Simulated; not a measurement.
# La3Mg2Tl3, PBEsol: a self-consistent calculation at fixed positions

Program: an electronic-structure code (development build), plane waves with its own PAW datasets. The cell is a crystal's, with a point defect. It was generated, and needn't be a real material.

## Input

Lengths are in Å, energies in eV and positions fractional. Keys for the starting density, mixing and convergence are left out.

```yaml
crystal:
  lattice:
    - [7.595281, 0.024356, -0.081482]
    - [-3.776548, 6.530504, -0.028767]
    - [-0.049834, -0.049087, 4.559859]
  atoms:
    - { symbol: La, position: [0.415741, 0.999996, 0.042235] }
    - { symbol: La, position: [0.591761, 0.586531, 0.972066] }
    - { symbol: La, position: [0.014271, 0.410364, 0.96342] }
    - { symbol: Mg, position: [0.810306, 0.018878, 0.513715] }
    - { symbol: Mg, position: [0.006123, 0.769429, 0.511441] }
    - { symbol: Tl, position: [0.021619, 0.017986, 0.017488] }
    - { symbol: Tl, position: [0.718578, 0.361969, 0.459564] }
    - { symbol: Tl, position: [0.329567, 0.695606, 0.428249] }
kpoints:
  mp_grid: { grid: [3, 3, 4], shift: [0.0, 0.5, 0.0] }
magnetization:
  spin_polarized: false
scf:
  occupations: { method: fermi_dirac }
  lower_state_search: "off"
hamiltonian:
  pseudopotentials: { kind: paw }
  xc: pbesol
basis:
  ecutwfc: 420
```

## Result

- Free energy: -56195.8088 eV per cell, -7024.4761 eV per atom (its zero depends on the PAW datasets)
- Energy extrapolated to zero smearing: -56195.6982 eV per cell
- Valence electrons: 92
- k-points at the start of the run: 19
- Spin: not polarised

Electrons near each atom are the smooth valence density's integral over a sphere (radii in Å: La 1.40, Mg 1.40, Tl 1.40). The spheres may overlap, only waves up to 11 Å⁻¹ are summed, and the values aren't ionic charges.

| Atom | Electrons |
|---|---|
| La 1 | 8.31 |
| La 2 | 8.19 |
| La 3 | 8.31 |
| Mg 4 | 9.01 |
| Mg 5 | 9.07 |
| Tl 6 | 11.56 |
| Tl 7 | 11.56 |
| Tl 8 | 11.59 |

Long-wave Fourier components of the smooth valence density, as its integral over the cell times exp(-iG·r), in electrons:

| h k l | d, Å | Re | Im |
|---|---|---|---|
| 1 0 0 | 6.585 | 9.93 | 7.28 |
| 1 -1 0 | 6.550 | -5.84 | -0.38 |
| 0 1 0 | 6.542 | 4.19 | 8.51 |
| 0 0 1 | 4.558 | -5.30 | -5.54 |
| 1 0 -1 | 3.801 | 2.50 | -13.5 |
| 2 -1 0 | 3.797 | 12.8 | 5.31 |
| 1 1 0 | 3.792 | 22.0 | -3.50 |
| 0 1 -1 | 3.778 | 2.43 | -7.81 |
| 1 -2 0 | 3.772 | 10.9 | -0.19 |
| 1 -1 -1 | 3.756 | 13.0 | -3.09 |
| 1 -1 1 | 3.728 | 12.0 | 5.48 |
| 0 1 1 | 3.703 | 5.26 | -9.46 |
| 1 0 1 | 3.697 | -3.70 | -5.75 |
| 2 0 0 | 3.292 | 6.69 | 4.95 |

This state isn't known to be the ground state.
